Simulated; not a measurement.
# W2CaCuO6, PBE +U: a self-consistent calculation at fixed positions

Program: an electronic-structure code (development build), plane waves with its own PAW datasets. The cell is a known structure type with other elements put in, at an estimated volume. It was generated, and needn't be a real material.

## Input

Lengths are in Å, energies in eV and positions fractional. Keys for the starting density, mixing and convergence are left out.

```yaml
crystal:
  lattice:
    - [0.0, 3.8055978, 3.8055978]
    - [3.8055978, 0.0, 3.8055978]
    - [3.8055978, 3.8055978, 0.0]
  atoms:
    - { symbol: W, position: [0.25, 0.25, 0.25], spin: 1.0 }
    - { symbol: W, position: [0.75, 0.75, 0.75], spin: -1.0 }
    - { symbol: Ca, position: [0.0, 0.0, 0.0], spin: 0.0 }
    - { symbol: Cu, position: [0.5, 0.5, 0.5], spin: -1.0 }
    - { symbol: O, position: [0.72814, 0.27186, 0.27186], spin: 0.0 }
    - { symbol: O, position: [0.27186, 0.72814, 0.27186], spin: 0.0 }
    - { symbol: O, position: [0.27186, 0.72814, 0.72814], spin: 0.0 }
    - { symbol: O, position: [0.72814, 0.27186, 0.72814], spin: 0.0 }
    - { symbol: O, position: [0.27186, 0.27186, 0.72814], spin: 0.0 }
    - { symbol: O, position: [0.72814, 0.72814, 0.27186], spin: 0.0 }
kpoints:
  mp_grid: { grid: [4, 4, 4], shift: [0.0, 0.0, 0.0] }
magnetization:
  spin_polarized: true
scf:
  occupations: { method: fermi_dirac }
hamiltonian:
  pseudopotentials: { kind: paw }
  xc: pbe
  hubbard:
    projectors: all-electron-atomic
    sites:
      - { species: Cu, l: d, u_eff: 3.36 }
      - { species: W, l: d, u_eff: 3.98 }
basis:
  ecutwfc: 420
```

## Result

- Free energy: -32592.2989 eV per cell, -3259.2299 eV per atom (its zero depends on the PAW datasets)
- Energy extrapolated to zero smearing: -32592.2108 eV per cell
- Valence electrons: 93
- k-points at the start of the run: 8
- Spin: collinear
- Total spin moment of the cell: about 0.0 μB

Electrons near each atom are the smooth valence density's integral over a sphere (radii in Å: W 1.40, Ca 1.40, Cu 1.40, O 0.95). The spheres may overlap, only waves up to 11 Å⁻¹ are summed, and the values aren't ionic charges. The spin moments are the program's own, from other spheres that don't overlap.

| Atom | Electrons | Spin moment, μB |
|---|---|---|
| W 1 | 11.75 | 2.67 |
| W 2 | 11.75 | -2.67 |
| Ca 3 | 9.60 | 0.00 |
| Cu 4 | 22.29 | 0.00 |
| O 5 | 5.68 | 0.00 |
| O 6 | 5.68 | 0.00 |
| O 7 | 5.68 | 0.00 |
| O 8 | 5.68 | 0.00 |
| O 9 | 5.68 | 0.00 |
| O 10 | 5.68 | 0.00 |

Long-wave Fourier components of the smooth valence density, as its integral over the cell times exp(-iG·r), in electrons:

| h k l | d, Å | Re | Im |
|---|---|---|---|
| 0 0 1 | 4.394 | -13.2 | 0.00 |
| 0 1 0 | 4.394 | -13.2 | 0.00 |
| 1 0 0 | 4.394 | -13.2 | 0.00 |
| 1 1 1 | 4.394 | -13.2 | 0.00 |
| 0 1 1 | 3.806 | 14.9 | 0.00 |
| 1 0 1 | 3.806 | 14.9 | 0.00 |
| 1 1 0 | 3.806 | 14.9 | 0.00 |
| 0 1 -1 | 2.691 | 23.9 | 0.00 |
| 1 0 -1 | 2.691 | 23.9 | 0.00 |
| 1 1 2 | 2.691 | 23.9 | 0.00 |
| 1 -1 0 | 2.691 | 23.9 | 0.00 |
| 1 2 1 | 2.691 | 23.9 | 0.00 |
| 2 1 1 | 2.691 | 23.9 | 0.00 |
| 0 1 2 | 2.295 | -7.15 | 0.00 |

This state isn't known to be the ground state.
